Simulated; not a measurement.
# Dy4Se8K2Cu2, PBE: a self-consistent calculation at fixed positions

Program: an electronic-structure code (development build), plane waves with its own PAW datasets. The cell is a known structure type with other elements put in, then strained and with its atoms displaced. It was generated, and needn't be a real material.

## Input

Lengths are in Å, energies in eV and positions fractional. Keys for the starting density, mixing and convergence are left out.

```yaml
crystal:
  lattice:
    - [4.081028, 0.003847, -0.036733]
    - [2.033945, -7.061881, 0.228293]
    - [0.127302, 0.500605, -14.06063]
  atoms:
    - { symbol: Dy, position: [0.367288, 0.268889, 0.94223] }
    - { symbol: Dy, position: [0.647202, 0.732626, 0.435495] }
    - { symbol: Dy, position: [0.634913, 0.737515, 0.061148] }
    - { symbol: Dy, position: [0.379748, 0.271307, 0.556208] }
    - { symbol: Se, position: [0.988395, 0.009183, 0.002663] }
    - { symbol: Se, position: [0.017503, 0.999363, 0.504737] }
    - { symbol: K, position: [0.123925, 0.779912, 0.751384] }
    - { symbol: K, position: [0.895317, 0.21263, 0.247965] }
    - { symbol: Se, position: [0.429042, 0.141533, 0.750802] }
    - { symbol: Se, position: [0.570651, 0.859934, 0.247081] }
    - { symbol: Se, position: [0.264386, 0.46395, 0.390341] }
    - { symbol: Se, position: [0.735549, 0.524193, 0.886178] }
    - { symbol: Se, position: [0.741115, 0.528387, 0.614189] }
    - { symbol: Se, position: [0.25786, 0.469616, 0.108793] }
    - { symbol: Cu, position: [0.841271, 0.323947, 0.744644] }
    - { symbol: Cu, position: [0.159546, 0.677678, 0.247012] }
kpoints:
  mp_grid: { grid: [5, 3, 2], shift: [0.0, 0.0, 0.0] }
magnetization:
  spin_polarized: false
scf:
  occupations: { method: fermi_dirac }
  lower_state_search: "off"
hamiltonian:
  pseudopotentials: { kind: paw }
  xc: pbe
basis:
  ecutwfc: 420
```

## Result

- Free energy: -102508.2358 eV per cell, -6406.7647 eV per atom (its zero depends on the PAW datasets)
- Energy extrapolated to zero smearing: -102506.7027 eV per cell
- Valence electrons: 264
- k-points at the start of the run: 16
- Spin: not polarised

Electrons near each atom are the smooth valence density's integral over a sphere (radii in Å: Dy 1.40, Se 1.40, K 1.40, Cu 1.40). The spheres may overlap, only waves up to 11 Å⁻¹ are summed, and the values aren't ionic charges.

| Atom | Electrons |
|---|---|
| Dy 1 | 17.91 |
| Dy 2 | 17.85 |
| Dy 3 | 17.89 |
| Dy 4 | 17.88 |
| Se 5 | 15.07 |
| Se 6 | 15.08 |
| K 7 | 7.86 |
| K 8 | 7.85 |
| Se 9 | 15.14 |
| Se 10 | 15.20 |
| Se 11 | 15.13 |
| Se 12 | 15.16 |
| Se 13 | 15.13 |
| Se 14 | 15.19 |
| Cu 15 | 18.67 |
| Cu 16 | 18.62 |

Long-wave Fourier components of the smooth valence density, as its integral over the cell times exp(-iG·r), in electrons:

| h k l | d, Å | Re | Im |
|---|---|---|---|
| 0 0 1 | 14.033 | 0.45 | -0.40 |
| 0 1 0 | 7.051 | -30.4 | -1.88 |
| 0 0 2 | 7.016 | 10.8 | -2.90 |
| 0 1 -1 | 6.486 | -57.4 | 1.88 |
| 0 1 1 | 6.129 | 58.6 | -1.13 |
| 0 1 -2 | 5.158 | 7.53 | -1.92 |
| 0 1 2 | 4.807 | 8.25 | -3.85 |
| 0 0 3 | 4.678 | 0.24 | -2.16 |
| 0 1 -3 | 4.031 | -10.0 | -3.42 |
| 1 0 0 | 3.921 | -14.0 | 0.69 |
| 1 1 0 | 3.919 | -16.4 | 0.77 |
| 1 0 1 | 3.813 | -24.4 | -0.10 |
| 0 1 3 | 3.777 | 7.40 | -0.94 |
| 1 1 -1 | 3.777 | -25.8 | -1.84 |

This state isn't known to be the ground state.
